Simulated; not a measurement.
# Mn2Sn2Ir2, PBE with spin-orbit coupling: a self-consistent calculation at fixed positions

Program: an electronic-structure code (development build), plane waves with its own PAW datasets. The cell is strained, with displaced atoms. It was generated, and needn't be a real material.

## Input

Lengths are in Å, energies in eV and positions fractional. Keys for the starting density, mixing and convergence are left out.

```yaml
crystal:
  lattice:
    - [-3.098089, 0.033449, 3.29364]
    - [2.97203, -0.028857, 3.167581]
    - [-0.062306, 6.278792, 0.004592]
  atoms:
    - { symbol: Mn, position: [0.990188, 0.016835, 0.989496] }
    - { symbol: Mn, position: [0.507651, 0.485221, 0.496682] }
    - { symbol: Sn, position: [0.986605, 0.504088, 0.268581] }
    - { symbol: Sn, position: [0.469798, 0.997257, 0.781583] }
    - { symbol: Ir, position: [0.986244, 0.973402, 0.508097] }
    - { symbol: Ir, position: [0.45626, 0.491732, 0.9784] }
kpoints:
  mp_grid: { grid: [4, 4, 3], shift: [0.0, 0.0, 0.5] }
magnetization:
  noncollinear: true
  spin_orbit: true
scf:
  occupations: { method: fermi_dirac }
hamiltonian:
  pseudopotentials: { kind: paw_fr }
  xc: pbe
basis:
  ecutwfc: 420
```

## Result

- Free energy: -43779.2925 eV per cell, -7296.5488 eV per atom (its zero depends on the PAW datasets)
- Energy extrapolated to zero smearing: -43779.0226 eV per cell
- Valence electrons: 92
- k-points at the start of the run: 26
- Spin: spinor wavefunctions, with every site's spin moment under 0.01 μB

Electrons near each atom are the smooth valence density's integral over a sphere (radii in Å: Mn 1.40, Sn 1.40, Ir 1.40). The spheres may overlap, only waves up to 11 Å⁻¹ are summed, and the values aren't ionic charges.

| Atom | Electrons |
|---|---|
| Mn 1 | 14.23 |
| Mn 2 | 14.14 |
| Sn 3 | 12.51 |
| Sn 4 | 12.68 |
| Ir 5 | 15.77 |
| Ir 6 | 15.88 |

Long-wave Fourier components of the smooth valence density, as the integral over the cell of the density times exp(-iG·r), in electrons:

| h k l | d, Å | Re | Im |
|---|---|---|---|
| 0 0 1 | 6.278 | 0.84 | 3.25 |
| 1 0 0 | 4.513 | 0.59 | -2.21 |
| 0 1 0 | 4.335 | -0.17 | -0.51 |
| 1 0 1 | 3.692 | 0.05 | -23.0 |
| 1 0 -1 | 3.637 | -5.64 | 13.8 |
| 0 1 -1 | 3.590 | 2.68 | -21.0 |
| 0 1 1 | 3.544 | 2.97 | 15.5 |
| 1 1 0 | 3.229 | 24.8 | 3.79 |
| 0 0 2 | 3.139 | 25.4 | 8.91 |
| 1 -1 0 | 3.033 | 24.0 | -0.68 |
| 1 1 1 | 2.872 | -0.27 | 1.88 |
| 1 1 -1 | 2.870 | -1.49 | -2.93 |
| 1 -1 1 | 2.753 | -0.82 | 7.85 |
| 1 -1 -1 | 2.709 | -0.97 | 3.24 |

A later search on this cell and these settings reached a state 491 meV per atom lower, so the state above isn't the ground state.
